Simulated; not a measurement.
# BiKI2, LDA: a self-consistent calculation at fixed positions

Program: an electronic-structure code (development build), plane waves with its own PAW datasets. The cell is a known structure type with other elements put in, at an estimated volume. It was generated, and needn't be a real material.

## Input

Lengths are in Å, energies in eV and positions fractional. Keys for the starting density, mixing and convergence are left out.

```yaml
crystal:
  lattice:
    - [2.323855, 4.025028, 0.0]
    - [-2.323855, 4.025028, 0.0]
    - [0.0, -2.683352, 8.288915]
  atoms:
    - { symbol: Bi, position: [0.0, 0.0, 0.0] }
    - { symbol: K, position: [0.5, 0.5, 0.5] }
    - { symbol: I, position: [0.73773, 0.73773, 0.21319] }
    - { symbol: I, position: [0.26227, 0.26227, 0.78681] }
kpoints:
  mp_grid: { grid: [5, 5, 2], shift: [0.0, 0.0, 0.5] }
magnetization:
  spin_polarized: false
scf:
  occupations: { method: fermi_dirac, width: 0.0221 }
  lower_state_search: "off"
hamiltonian:
  pseudopotentials: { kind: paw }
  xc: lda
basis:
  ecutwfc: 420
```

## Result

- Free energy: -28295.1463 eV per cell, -7073.7866 eV per atom (its zero depends on the PAW datasets)
- Energy extrapolated to zero smearing: -28295.1414 eV per cell
- Valence electrons: 58
- k-points at the start of the run: 15
- Spin: not polarised

Electrons near each atom are the smooth valence density's integral over a sphere (radii in Å: Bi 1.40, K 1.40, I 1.40). The spheres may overlap, only waves up to 11 Å⁻¹ are summed, and the values aren't ionic charges.

| Atom | Electrons |
|---|---|
| Bi 1 | 12.75 |
| K 2 | 7.81 |
| I 3 | 15.08 |
| I 4 | 15.08 |

Long-wave Fourier components of the smooth valence density, as its integral over the cell times exp(-iG·r), in electrons:

| h k l | d, Å | Re | Im |
|---|---|---|---|
| 0 0 1 | 8.289 | 12.7 | 0.00 |
| 0 0 2 | 4.144 | -6.13 | 0.00 |
| 0 1 0 | 3.973 | 2.01 | 0.00 |
| 1 0 0 | 3.973 | 2.01 | 0.00 |
| 1 1 -1 | 3.973 | 2.01 | 0.00 |
| 0 1 -1 | 3.829 | -8.03 | 0.00 |
| 1 0 -1 | 3.829 | -8.03 | 0.00 |
| 1 1 0 | 3.829 | -8.03 | 0.00 |
| 0 1 1 | 3.379 | 35.6 | 0.00 |
| 1 0 1 | 3.379 | 35.6 | 0.00 |
| 1 1 -2 | 3.379 | 35.5 | 0.00 |
| 0 1 -2 | 3.129 | -4.84 | 0.00 |
| 1 0 -2 | 3.129 | -4.84 | 0.00 |
| 1 1 1 | 3.129 | -4.83 | 0.00 |

This state isn't known to be the ground state.
